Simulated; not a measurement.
# CdCo3Al, PBEsol: a self-consistent calculation at fixed positions

Program: an electronic-structure code (development build), plane waves with its own PAW datasets. The cell is a known structure type with other elements put in, at an estimated volume. It was generated, and needn't be a real material.

## Input

Lengths are in Å, energies in eV and positions fractional. Keys for the starting density, mixing and convergence are left out.

```yaml
crystal:
  lattice:
    - [4.033018, 0.0, 0.0]
    - [0.0, 4.033018, 0.0]
    - [0.0, 0.0, 4.033018]
  atoms:
    - { symbol: Cd, position: [0.0, 0.0, 0.0] }
    - { symbol: Co, position: [0.0, 0.5, 0.5] }
    - { symbol: Co, position: [0.5, 0.0, 0.5] }
    - { symbol: Co, position: [0.5, 0.5, 0.0] }
    - { symbol: Al, position: [0.5, 0.5, 0.5] }
kpoints:
  mp_grid: { grid: [5, 5, 5], shift: [0.0, 0.0, 0.0] }
magnetization:
  spin_polarized: false
scf:
  occupations: { method: fermi_dirac }
  lower_state_search: "off"
hamiltonian:
  pseudopotentials: { kind: paw }
  xc: pbesol
basis:
  ecutwfc: 420
```

## Result

- Free energy: -23982.4010 eV per cell, -4796.4802 eV per atom (its zero depends on the PAW datasets)
- Energy extrapolated to zero smearing: -23982.2524 eV per cell
- Valence electrons: 74
- k-points at the start of the run: 10
- Spin: not polarised

Electrons near each atom are the smooth valence density's integral over a sphere (radii in Å: Cd 1.40, Co 1.39, Al 1.40). The spheres may overlap, only waves up to 11 Å⁻¹ are summed, and the values aren't ionic charges.

| Atom | Electrons |
|---|---|
| Cd 1 | 18.73 |
| Co 2 | 16.83 |
| Co 3 | 16.83 |
| Co 4 | 16.83 |
| Al 5 | 4.99 |

Long-wave Fourier components of the smooth valence density, as its integral over the cell times exp(-iG·r), in electrons:

| h k l | d, Å | Re | Im |
|---|---|---|---|
| 0 0 1 | 4.033 | 0.22 | 0.00 |
| 0 1 0 | 4.033 | 0.22 | 0.00 |
| 1 0 0 | 4.033 | 0.22 | 0.00 |
| 0 1 1 | 2.852 | 1.20 | 0.00 |
| 0 1 -1 | 2.852 | 1.20 | 0.00 |
| 1 0 1 | 2.852 | 1.20 | 0.00 |
| 1 0 -1 | 2.852 | 1.20 | 0.00 |
| 1 1 0 | 2.852 | 1.20 | 0.00 |
| 1 -1 0 | 2.852 | 1.20 | 0.00 |
| 1 1 1 | 2.329 | 43.2 | 0.00 |
| 1 1 -1 | 2.329 | 43.2 | 0.00 |
| 1 -1 1 | 2.329 | 43.2 | 0.00 |
| 1 -1 -1 | 2.329 | 43.2 | 0.00 |
| 0 0 2 | 2.017 | 38.1 | 0.00 |

This state isn't known to be the ground state.
